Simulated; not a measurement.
# Mn2K2O4, LDA with spin-orbit coupling: a self-consistent calculation at fixed positions

Program: an electronic-structure code (development build), plane waves with its own PAW datasets. The cell is a known structure type with other elements put in, at an estimated volume. It was generated, and needn't be a real material.

## Input

Lengths are in Å, energies in eV and positions fractional. Keys for the starting density, mixing and convergence are left out.

```yaml
crystal:
  lattice:
    - [4.339016, 0.0, 0.0]
    - [2.169508, -5.801388, 0.0]
    - [0.0, 0.0, -5.372446]
  atoms:
    - { symbol: Mn, position: [0.0059, 0.9882, 0.75], spin: 4.5, spin_axis: [0.0, 0.0, -1.0] }
    - { symbol: Mn, position: [0.9941, 0.0118, 0.25], spin: -4.5, spin_axis: [0.0, 0.0, -1.0] }
    - { symbol: K, position: [0.3005, 0.399, 0.75] }
    - { symbol: K, position: [0.6995, 0.601, 0.25] }
    - { symbol: O, position: [0.1049, 0.7902, 0.0] }
    - { symbol: O, position: [0.8951, 0.2098, 0.5] }
    - { symbol: O, position: [0.8951, 0.2098, 0.0] }
    - { symbol: O, position: [0.1049, 0.7902, 0.5] }
kpoints:
  mp_grid: { grid: [5, 3, 4], shift: [0.0, 0.5, 0.5] }
magnetization:
  noncollinear: true
  spin_orbit: true
scf:
  occupations: { method: fermi_dirac, width: 0.0514 }
hamiltonian:
  pseudopotentials: { kind: paw_fr }
  xc: lda
basis:
  ecutwfc: 420
```

## Result

- Free energy: -12898.8992 eV per cell, -1612.3624 eV per atom (its zero depends on the PAW datasets)
- Energy extrapolated to zero smearing: -12898.8953 eV per cell
- Valence electrons: 72
- k-points at the start of the run: 30
- Spin: spinor wavefunctions
- Total spin moment of the cell: about (0.0, 0.0, 0.0) μB

Electrons near each atom are the smooth valence density's integral over a sphere (radii in Å: Mn 1.40, K 1.40, O 0.95). The spheres may overlap, only waves up to 11 Å⁻¹ are summed, and the values aren't ionic charges. The spin moments are the program's own, under a smooth weight round each atom that overlaps its neighbours', so an atom can show some of a neighbour's spin and they needn't add up to the total.

| Atom | Electrons | Spin moment (x, y, z), μB |
|---|---|---|
| Mn 1 | 16.06 | 0.00, 0.00, -2.96 |
| Mn 2 | 16.06 | 0.00, 0.00, 2.96 |
| K 3 | 7.89 | 0.00, 0.00, -0.01 |
| K 4 | 7.89 | 0.00, 0.00, 0.01 |
| O 5 | 5.73 | 0.00, 0.00, -0.11 |
| O 6 | 5.73 | 0.00, 0.00, 0.11 |
| O 7 | 5.73 | 0.00, 0.00, 0.11 |
| O 8 | 5.73 | 0.00, 0.00, -0.11 |

Long-wave Fourier components of the smooth valence density, as the integral over the cell of the density times exp(-iG·r), in electrons:

| h k l | d, Å | Re | Im |
|---|---|---|---|
| 0 1 0 | 5.801 | 20.0 | 0.00 |
| 1 0 0 | 4.064 | 36.5 | 0.00 |
| 1 1 0 | 4.064 | 36.5 | 0.00 |
| 0 1 1 | 3.942 | 5.65 | 0.00 |
| 0 1 -1 | 3.942 | -5.65 | 0.00 |
| 1 0 1 | 3.241 | 11.1 | 0.00 |
| 1 0 -1 | 3.241 | -11.1 | 0.00 |
| 1 1 1 | 3.241 | -11.1 | 0.00 |
| 1 1 -1 | 3.241 | 11.1 | 0.00 |
| 0 2 0 | 2.901 | 7.18 | 0.00 |
| 1 2 0 | 2.887 | 20.9 | 0.00 |
| 1 -1 0 | 2.887 | 20.9 | 0.00 |
| 0 0 2 | 2.686 | -11.4 | 0.00 |
| 0 2 1 | 2.552 | -10.9 | 0.00 |

This state isn't known to be the ground state.
